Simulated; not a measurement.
# Pd4Bi4Te4, r2SCAN: a self-consistent calculation at fixed positions

Program: an electronic-structure code (development build), plane waves with its own PAW datasets. The cell is a known structure type with other elements put in, at an estimated volume. It was generated, and needn't be a real material.

## Input

Lengths are in Å, energies in eV and positions fractional. Keys for the starting density, mixing and convergence are left out.

```yaml
crystal:
  lattice:
    - [6.57335388, 0.0, 0.0]
    - [0.0, 6.57335388, 0.0]
    - [0.0, 0.0, 6.57335388]
  atoms:
    - { symbol: Pd, position: [0.99802, 0.99802, 0.99802] }
    - { symbol: Pd, position: [0.50198, 0.00198, 0.49802] }
    - { symbol: Pd, position: [0.49802, 0.50198, 0.00198] }
    - { symbol: Pd, position: [0.00198, 0.49802, 0.50198] }
    - { symbol: Bi, position: [0.62709, 0.62709, 0.62709] }
    - { symbol: Bi, position: [0.87291, 0.37291, 0.12709] }
    - { symbol: Bi, position: [0.12709, 0.87291, 0.37291] }
    - { symbol: Bi, position: [0.37291, 0.12709, 0.87291] }
    - { symbol: Te, position: [0.37278, 0.37278, 0.37278] }
    - { symbol: Te, position: [0.12722, 0.62722, 0.87278] }
    - { symbol: Te, position: [0.87278, 0.12722, 0.62722] }
    - { symbol: Te, position: [0.62722, 0.87278, 0.12722] }
kpoints:
  mp_grid: { grid: [3, 3, 3], shift: [0.0, 0.0, 0.0] }
magnetization:
  spin_polarized: false
scf:
  occupations: { method: gaussian, width: 0.0579 }
  lower_state_search: "off"
hamiltonian:
  pseudopotentials: { kind: paw }
  xc: r2scan
basis:
  ecutwfc: 500
```

## Result

- Free energy: -105570.0352 eV per cell, -8797.5029 eV per atom (its zero depends on the PAW datasets)
- Energy extrapolated to zero smearing: -105570.0251 eV per cell
- Valence electrons: 196
- k-points at the start of the run: 4
- Spin: not polarised

Electrons near each atom are the smooth valence density's integral over a sphere (radii in Å: Pd 1.40, Bi 1.40, Te 1.40). The spheres may overlap, only waves up to 11 Å⁻¹ are summed, and the values aren't ionic charges.

| Atom | Electrons |
|---|---|
| Pd 1 | 17.47 |
| Pd 2 | 17.47 |
| Pd 3 | 17.47 |
| Pd 4 | 17.47 |
| Bi 5 | 12.88 |
| Bi 6 | 12.88 |
| Bi 7 | 12.88 |
| Bi 8 | 12.88 |
| Te 9 | 14.19 |
| Te 10 | 14.19 |
| Te 11 | 14.19 |
| Te 12 | 14.19 |

Long-wave Fourier components of the smooth valence density, as its integral over the cell times exp(-iG·r), in electrons:

| h k l | d, Å | Re | Im |
|---|---|---|---|
| 0 1 1 | 4.648 | 0.00 | 3.38 |
| 0 1 -1 | 4.648 | 0.00 | 3.38 |
| 1 0 1 | 4.648 | 0.00 | 3.38 |
| 1 0 -1 | 4.648 | 0.00 | -3.38 |
| 1 1 0 | 4.648 | 0.00 | 3.38 |
| 1 -1 0 | 4.648 | 0.00 | 3.38 |
| 1 1 1 | 3.795 | 26.1 | 2.20 |
| 1 1 -1 | 3.795 | 26.1 | -2.20 |
| 1 -1 1 | 3.795 | 26.1 | -2.20 |
| 1 -1 -1 | 3.795 | 26.1 | 2.20 |
| 0 0 2 | 3.287 | 47.9 | 0.00 |
| 0 2 0 | 3.287 | 47.9 | 0.00 |
| 2 0 0 | 3.287 | 47.9 | 0.00 |
| 0 1 2 | 2.940 | 0.00 | -3.15 |

This state isn't known to be the ground state.
